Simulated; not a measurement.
# Ru2Ni4, PBE: a self-consistent calculation at fixed positions

Program: an electronic-structure code (development build), plane waves with its own PAW datasets. The cell is a known structure type with other elements put in, at an estimated volume. It was generated, and needn't be a real material.

## Input

Lengths are in Å, energies in eV and positions fractional. Keys for the starting density, mixing and convergence are left out.

```yaml
crystal:
  lattice:
    - [-2.666373, 2.666373, 2.268901]
    - [2.666373, -2.666373, 2.268901]
    - [2.666373, 2.666373, -2.268901]
  atoms:
    - { symbol: Ru, position: [0.25, 0.25, 0.0] }
    - { symbol: Ru, position: [0.75, 0.75, 0.0] }
    - { symbol: Ni, position: [0.6677, 0.1677, 0.8354] }
    - { symbol: Ni, position: [0.1677, 0.3323, 0.5] }
    - { symbol: Ni, position: [0.3323, 0.8323, 0.1646] }
    - { symbol: Ni, position: [0.8323, 0.6677, 0.5] }
kpoints:
  mp_grid: { grid: [5, 5, 5], shift: [0.0, 0.0, 0.0] }
magnetization:
  spin_polarized: false
scf:
  occupations: { method: fermi_dirac }
  lower_state_search: "off"
hamiltonian:
  pseudopotentials: { kind: paw }
  xc: pbe
basis:
  ecutwfc: 420
```

## Result

- Free energy: -35109.6212 eV per cell, -5851.6035 eV per atom (its zero depends on the PAW datasets)
- Energy extrapolated to zero smearing: -35109.4533 eV per cell
- Valence electrons: 104
- k-points at the start of the run: 18
- Spin: not polarised

Electrons near each atom are the smooth valence density's integral over a sphere (radii in Å: Ru 1.40, Ni 1.38). The spheres may overlap, only waves up to 11 Å⁻¹ are summed, and the values aren't ionic charges.

| Atom | Electrons |
|---|---|
| Ru 1 | 16.48 |
| Ru 2 | 16.48 |
| Ni 3 | 18.42 |
| Ni 4 | 18.42 |
| Ni 5 | 18.42 |
| Ni 6 | 18.42 |

Long-wave Fourier components of the smooth valence density, as its integral over the cell times exp(-iG·r), in electrons:

| h k l | d, Å | Re | Im |
|---|---|---|---|
| 1 -1 0 | 3.771 | 8.35 | 0.00 |
| 0 0 1 | 3.771 | 8.35 | 0.00 |
| 1 -1 1 | 2.666 | -9.09 | 0.00 |
| 1 -1 -1 | 2.666 | -9.09 | 0.00 |
| 1 1 -1 | 2.269 | 32.0 | 0.00 |
| 0 1 1 | 2.111 | 32.6 | 0.00 |
| 0 1 -2 | 2.111 | -32.6 | 0.00 |
| 1 0 1 | 2.111 | -32.6 | 0.00 |
| 1 0 -2 | 2.111 | 32.6 | 0.00 |
| 1 -2 0 | 2.111 | -32.6 | 0.00 |
| 2 -1 0 | 2.111 | 32.6 | 0.00 |
| 2 -1 -1 | 2.111 | -32.6 | 0.00 |
| 1 -2 1 | 2.111 | 32.6 | 0.00 |
| 1 1 0 | 1.944 | -20.9 | 0.00 |

This state isn't known to be the ground state.
